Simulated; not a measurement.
# Ba4Sb2, r2SCAN: a self-consistent calculation at fixed positions

Program: an electronic-structure code (development build), plane waves with its own PAW datasets. The cell is a known structure type with other elements put in, at an estimated volume. It was generated, and needn't be a real material.

## Input

Lengths are in Å, energies in eV and positions fractional. Keys for the starting density, mixing and convergence are left out.

```yaml
crystal:
  lattice:
    - [0.0, 5.267815, 0.0]
    - [5.267815, 0.0, 0.0]
    - [2.633907, 2.633907, -9.164966]
  atoms:
    - { symbol: Ba, position: [0.5, 0.0, 0.0] }
    - { symbol: Ba, position: [0.0, 0.5, 0.0] }
    - { symbol: Ba, position: [0.32825, 0.32825, 0.3435] }
    - { symbol: Ba, position: [0.67175, 0.67175, 0.6565] }
    - { symbol: Sb, position: [0.13666, 0.13666, 0.72668] }
    - { symbol: Sb, position: [0.86334, 0.86334, 0.27332] }
kpoints:
  mp_grid: { grid: [4, 4, 2], shift: [0.5, 0.5, 0.5] }
magnetization:
  spin_polarized: false
scf:
  occupations: { method: fermi_dirac, width: 0.1404 }
  lower_state_search: "off"
hamiltonian:
  pseudopotentials: { kind: paw }
  xc: r2scan
basis:
  ecutwfc: 500
```

## Result

- Free energy: -36862.5691 eV per cell, -6143.7615 eV per atom (its zero depends on the PAW datasets)
- Energy extrapolated to zero smearing: -36862.4829 eV per cell
- Valence electrons: 70
- k-points at the start of the run: 10
- Spin: not polarised

Electrons near each atom are the smooth valence density's integral over a sphere (radii in Å: Ba 1.40, Sb 1.40). The spheres may overlap, only waves up to 11 Å⁻¹ are summed, and the values aren't ionic charges.

| Atom | Electrons |
|---|---|
| Ba 1 | 7.41 |
| Ba 2 | 7.41 |
| Ba 3 | 7.33 |
| Ba 4 | 7.33 |
| Sb 5 | 13.17 |
| Sb 6 | 13.17 |

Long-wave Fourier components of the smooth valence density, as its integral over the cell times exp(-iG·r), in electrons:

| h k l | d, Å | Re | Im |
|---|---|---|---|
| 0 0 1 | 9.165 | 3.69 | 0.00 |
| 0 1 0 | 5.063 | 9.99 | 0.00 |
| 1 0 0 | 5.063 | 9.99 | 0.00 |
| 0 1 1 | 5.063 | 9.99 | 0.00 |
| 1 0 1 | 5.063 | 9.99 | 0.00 |
| 0 0 2 | 4.582 | -15.3 | 0.00 |
| 0 1 -1 | 3.990 | -8.54 | 0.00 |
| 1 0 -1 | 3.990 | -8.54 | 0.00 |
| 0 1 2 | 3.990 | -8.54 | 0.00 |
| 1 0 2 | 3.990 | -8.54 | 0.00 |
| 1 -1 0 | 3.725 | 21.2 | 0.00 |
| 1 1 1 | 3.725 | 21.2 | 0.00 |
| 1 -1 1 | 3.451 | -16.0 | 0.00 |
| 1 -1 -1 | 3.451 | -16.0 | 0.00 |

This state isn't known to be the ground state.
